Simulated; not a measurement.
# ScHg2O8K3, r2SCAN: a self-consistent calculation at fixed positions

Program: an electronic-structure code (development build), plane waves with its own PAW datasets. The cell is a known structure type with other elements put in, at an estimated volume, with no exact symmetry. It was generated, and needn't be a real material.

## Input

Lengths are in Å, energies in eV and positions fractional. Keys for the starting density, mixing and convergence are left out.

```yaml
crystal:
  lattice:
    - [6.15119812, 0.10788244, 0.21764697]
    - [-2.98217008, 5.04913419, -0.04420253]
    - [0.28224835, 0.09676556, 8.02737145]
  atoms:
    - { symbol: Sc, position: [0.006572, 0.001754, 0.506327] }
    - { symbol: Hg, position: [0.670424, 0.336442, 0.754673] }
    - { symbol: Hg, position: [0.332737, 0.671366, 0.25845] }
    - { symbol: O, position: [0.658177, 0.325566, 0.974269] }
    - { symbol: O, position: [0.336059, 0.662795, 0.034889] }
    - { symbol: O, position: [0.354307, 0.175615, 0.664369] }
    - { symbol: O, position: [0.83184, 0.178355, 0.658897] }
    - { symbol: O, position: [0.8271, 0.652601, 0.655471] }
    - { symbol: O, position: [0.171251, 0.333335, 0.336771] }
    - { symbol: O, position: [0.167389, 0.813684, 0.324599] }
    - { symbol: O, position: [0.655806, 0.827552, 0.332214] }
    - { symbol: K, position: [0.664703, 0.328649, 0.307781] }
    - { symbol: K, position: [0.327842, 0.668923, 0.688331] }
    - { symbol: K, position: [0.012632, 0.010336, 0.005469] }
kpoints:
  mp_grid: { grid: [4, 4, 3], shift: [0.5, 0.0, 0.5] }
magnetization:
  spin_polarized: false
scf:
  occupations: { method: fermi_dirac }
  lower_state_search: "off"
hamiltonian:
  pseudopotentials: { kind: paw }
  xc: r2scan
basis:
  ecutwfc: 500
```

## Result

- Free energy: -38954.7467 eV per cell, -2782.4819 eV per atom (its zero depends on the PAW datasets)
- Energy extrapolated to zero smearing: -38954.5240 eV per cell
- Valence electrons: 126
- k-points at the start of the run: 24
- Spin: not polarised

Electrons near each atom are the smooth valence density's integral over a sphere (radii in Å: Sc 1.40, Hg 1.40, O 0.95, K 1.40). The spheres may overlap, only waves up to 11 Å⁻¹ are summed, and the values aren't ionic charges.

| Atom | Electrons |
|---|---|
| Sc 1 | 9.51 |
| Hg 2 | 20.28 |
| Hg 3 | 20.50 |
| O 4 | 5.68 |
| O 5 | 5.64 |
| O 6 | 5.66 |
| O 7 | 5.76 |
| O 8 | 5.78 |
| O 9 | 5.73 |
| O 10 | 5.92 |
| O 11 | 5.65 |
| K 12 | 7.83 |
| K 13 | 7.82 |
| K 14 | 7.78 |

Long-wave Fourier components of the smooth valence density, as its integral over the cell times exp(-iG·r), in electrons:

| h k l | d, Å | Re | Im |
|---|---|---|---|
| 0 0 1 | 8.011 | -14.7 | -0.76 |
| 1 0 0 | 5.341 | -9.21 | -0.76 |
| 1 -1 0 | 5.180 | -10.2 | -0.77 |
| 0 1 0 | 5.100 | -9.18 | -0.70 |
| 1 0 1 | 4.601 | -33.7 | 0.68 |
| 1 -1 1 | 4.447 | 20.7 | -0.84 |
| 0 1 1 | 4.347 | 21.2 | -1.99 |
| 1 0 -1 | 4.302 | 19.7 | 0.09 |
| 1 -1 -1 | 4.259 | -32.1 | -1.18 |
| 0 1 -1 | 4.258 | -32.3 | -0.62 |
| 0 0 2 | 4.005 | -29.9 | -0.31 |
| 1 0 2 | 3.322 | 21.6 | -1.87 |
| 1 -1 2 | 3.244 | 24.5 | -0.84 |
| 0 1 2 | 3.186 | 23.3 | -2.70 |

This state isn't known to be the ground state.
